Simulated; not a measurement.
# Na2B2F7, r2SCAN: a self-consistent calculation at fixed positions

Program: an electronic-structure code (development build), plane waves with its own PAW datasets. The cell is a crystal's, with a point defect. It was generated, and needn't be a real material.

## Input

Lengths are in Å, energies in eV and positions fractional. Keys for the starting density, mixing and convergence are left out.

```yaml
crystal:
  lattice:
    - [3.342927, 3.166519, 0.071466]
    - [3.406983, -3.236457, -0.041256]
    - [-0.03001, -0.122258, -6.804528]
  atoms:
    - { symbol: Na, position: [0.627358, 0.359617, 0.753561] }
    - { symbol: Na, position: [0.351249, 0.66273, 0.259459] }
    - { symbol: B, position: [0.188219, 0.794331, 0.748136] }
    - { symbol: B, position: [0.857583, 0.167049, 0.265354] }
    - { symbol: F, position: [0.284683, 0.697395, 0.92926] }
    - { symbol: F, position: [0.683389, 0.341916, 0.068606] }
    - { symbol: F, position: [0.250036, 0.717877, 0.591875] }
    - { symbol: F, position: [0.224361, 0.129426, 0.756805] }
    - { symbol: F, position: [0.7617, 0.864288, 0.262548] }
    - { symbol: F, position: [0.145354, 0.182269, 0.252451] }
    - { symbol: F, position: [0.835945, 0.831379, 0.740935] }
kpoints:
  mp_grid: { grid: [4, 4, 3], shift: [0.5, 0.5, 0.5] }
magnetization:
  spin_polarized: false
scf:
  occupations: { method: fermi_dirac }
  lower_state_search: "off"
hamiltonian:
  pseudopotentials: { kind: paw }
  xc: r2scan
basis:
  ecutwfc: 500
```

## Result

- Free energy: -8965.9927 eV per cell, -815.0902 eV per atom (its zero depends on the PAW datasets)
- Energy extrapolated to zero smearing: -8965.9389 eV per cell
- Valence electrons: 73
- k-points at the start of the run: 24
- Spin: not polarised

Electrons near each atom are the smooth valence density's integral over a sphere (radii in Å: Na 1.40, B 1.15, F 0.96). The spheres may overlap, only waves up to 11 Å⁻¹ are summed, and the values aren't ionic charges.

| Atom | Electrons |
|---|---|
| Na 1 | 8.33 |
| Na 2 | 8.30 |
| B 3 | 6.43 |
| B 4 | 4.09 |
| F 5 | 6.88 |
| F 6 | 6.71 |
| F 7 | 7.03 |
| F 8 | 6.78 |
| F 9 | 6.77 |
| F 10 | 6.86 |
| F 11 | 6.76 |

Long-wave Fourier components of the smooth valence density, as its integral over the cell times exp(-iG·r), in electrons:

| h k l | d, Å | Re | Im |
|---|---|---|---|
| 0 0 1 | 6.801 | 5.35 | 3.83 |
| 0 1 0 | 4.692 | 0.16 | 7.44 |
| 1 0 0 | 4.596 | -3.34 | -6.86 |
| 0 1 1 | 3.898 | -4.85 | -6.02 |
| 1 0 -1 | 3.866 | -5.54 | 4.73 |
| 0 1 -1 | 3.827 | -3.49 | -5.01 |
| 1 0 1 | 3.753 | -1.90 | 3.45 |
| 0 0 2 | 3.401 | -29.7 | -2.79 |
| 1 1 0 | 3.374 | 20.2 | 0.21 |
| 1 -1 0 | 3.199 | 2.26 | 0.48 |
| 1 1 -1 | 3.034 | 9.34 | -5.07 |
| 1 1 1 | 3.011 | 1.28 | 1.51 |
| 1 -1 -1 | 2.936 | -20.9 | -1.71 |
| 1 -1 1 | 2.856 | 15.3 | -5.27 |

This state isn't known to be the ground state.
